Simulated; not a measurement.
# SnSe2, a composed functional: a self-consistent calculation at fixed positions

Program: an electronic-structure code (development build), plane waves with its own PAW datasets. The cell matches entry 2300630 of the Crystallography Open Database, at 1.008 times its volume per atom.

## Input

Lengths are in Å, energies in eV and positions fractional. Keys for the starting density, mixing and convergence are left out.

```yaml
crystal:
  lattice:
    - [3.82086097, 0.0, 0.0]
    - [-1.91043049, 3.30896306, 0.0]
    - [0.0, 0.0, 6.15721298]
  atoms:
    - { symbol: Sn, position: [0.0, 0.0, 0.0] }
    - { symbol: Se, position: [0.3333, 0.6667, 0.2492] }
    - { symbol: Se, position: [0.6667, 0.3333, 0.7508] }
kpoints:
  mp_grid: { grid: [5, 5, 3], shift: [0.0, 0.0, 0.5] }
magnetization:
  spin_polarized: false
scf:
  occupations: { method: fermi_dirac }
  lower_state_search: "off"
hamiltonian:
  pseudopotentials: { kind: paw }
  xc:
    exchange: { pbe: { weight: 1.0, kappa: 0.628, mu: 0.269 } }
    correlation: pbesol
basis:
  ecutwfc: 420
```

## Result

- Free energy: -17060.7538 eV per cell, -5686.9179 eV per atom (its zero depends on the PAW datasets)
- Energy extrapolated to zero smearing: -17060.7525 eV per cell
- Valence electrons: 46
- k-points at the start of the run: 24
- Spin: not polarised

Electrons near each atom are the smooth valence density's integral over a sphere (radii in Å: Sn 1.40, Se 1.40). The spheres may overlap, only waves up to 11 Å⁻¹ are summed, and the values aren't ionic charges.

| Atom | Electrons |
|---|---|
| Sn 1 | 12.27 |
| Se 2 | 15.05 |
| Se 3 | 15.05 |

Long-wave Fourier components of the smooth valence density, as its integral over the cell times exp(-iG·r), in electrons:

| h k l | d, Å | Re | Im |
|---|---|---|---|
| 0 0 1 | 6.157 | 12.0 | 0.00 |
| 0 1 0 | 3.309 | -2.81 | 0.00 |
| 1 0 0 | 3.309 | -2.81 | 0.00 |
| 1 -1 0 | 3.309 | -2.82 | 0.00 |
| 0 0 2 | 3.079 | -13.8 | 0.00 |
| 0 1 1 | 2.915 | 26.4 | 0.00 |
| 0 1 -1 | 2.915 | -10.7 | 0.00 |
| 1 0 1 | 2.915 | -10.7 | 0.00 |
| 1 0 -1 | 2.915 | 26.4 | 0.00 |
| 1 -1 1 | 2.915 | 26.4 | 0.00 |
| 1 -1 -1 | 2.915 | -10.7 | 0.00 |
| 0 1 2 | 2.254 | 15.0 | 0.00 |
| 0 1 -2 | 2.254 | 14.5 | 0.00 |
| 1 0 2 | 2.254 | 14.5 | 0.00 |

This state isn't known to be the ground state.
